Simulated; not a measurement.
# Br4AuCs2, PBEsol with spin-orbit coupling: a self-consistent calculation at fixed positions

Program: an electronic-structure code (development build), plane waves with its own PAW datasets. The cell is a known structure type with other elements put in, at an estimated volume. It was generated, and needn't be a real material.

## Input

Lengths are in Å, energies in eV and positions fractional. Keys for the starting density, mixing and convergence are left out.

```yaml
crystal:
  lattice:
    - [0.0, 5.496188, 0.0]
    - [5.496188, 0.0, 0.0]
    - [2.748094, 2.748094, -8.718951]
  atoms:
    - { symbol: Br, position: [0.1586, 0.1586, 0.6828] }
    - { symbol: Br, position: [0.8414, 0.8414, 0.3172] }
    - { symbol: Au, position: [0.0, 0.0, 0.0] }
    - { symbol: Cs, position: [0.3554, 0.3554, 0.2892] }
    - { symbol: Cs, position: [0.6446, 0.6446, 0.7108] }
    - { symbol: Br, position: [0.0, 0.5, 0.0] }
    - { symbol: Br, position: [0.5, 0.0, 0.0] }
kpoints:
  mp_grid: { grid: [4, 4, 2], shift: [0.5, 0.5, 0.0] }
magnetization:
  noncollinear: true
  spin_orbit: true
scf:
  occupations: { method: fermi_dirac, width: 0.0232 }
hamiltonian:
  pseudopotentials: { kind: paw_fr }
  xc: pbesol
basis:
  ecutwfc: 420
```

## Result

- Free energy: -35178.6430 eV per cell, -5025.5204 eV per atom (its zero depends on the PAW datasets)
- Energy extrapolated to zero smearing: -35178.6351 eV per cell
- Valence electrons: 65
- k-points at the start of the run: 12
- Spin: spinor wavefunctions, with every site's spin moment under 0.01 μB

Electrons near each atom are the smooth valence density's integral over a sphere (radii in Å: Br 1.40, Au 1.40, Cs 1.40). The spheres may overlap, only waves up to 11 Å⁻¹ are summed, and the values aren't ionic charges.

| Atom | Electrons |
|---|---|
| Br 1 | 6.03 |
| Br 2 | 6.03 |
| Au 3 | 17.62 |
| Cs 4 | 6.68 |
| Cs 5 | 6.68 |
| Br 6 | 6.03 |
| Br 7 | 6.03 |

Long-wave Fourier components of the smooth valence density, as its integral over the cell times exp(-iG·r), in electrons:

| h k l | d, Å | Re | Im |
|---|---|---|---|
| 0 0 1 | 8.719 | 21.5 | 0.00 |
| 0 1 0 | 5.242 | 14.3 | 0.00 |
| 0 1 1 | 5.242 | 14.3 | 0.00 |
| 1 0 0 | 5.242 | 14.3 | 0.00 |
| 1 0 1 | 5.242 | 14.3 | 0.00 |
| 0 0 2 | 4.359 | 8.70 | 0.00 |
| 0 1 2 | 3.994 | 14.1 | 0.00 |
| 0 1 -1 | 3.994 | 14.1 | 0.00 |
| 1 0 2 | 3.994 | 14.1 | 0.00 |
| 1 0 -1 | 3.994 | 14.1 | 0.00 |
| 1 1 1 | 3.886 | 23.0 | 0.00 |
| 1 -1 0 | 3.886 | 23.0 | 0.00 |
| 1 1 0 | 3.550 | 0.73 | 0.00 |
| 1 1 2 | 3.550 | 0.73 | 0.00 |

This state isn't known to be the ground state.
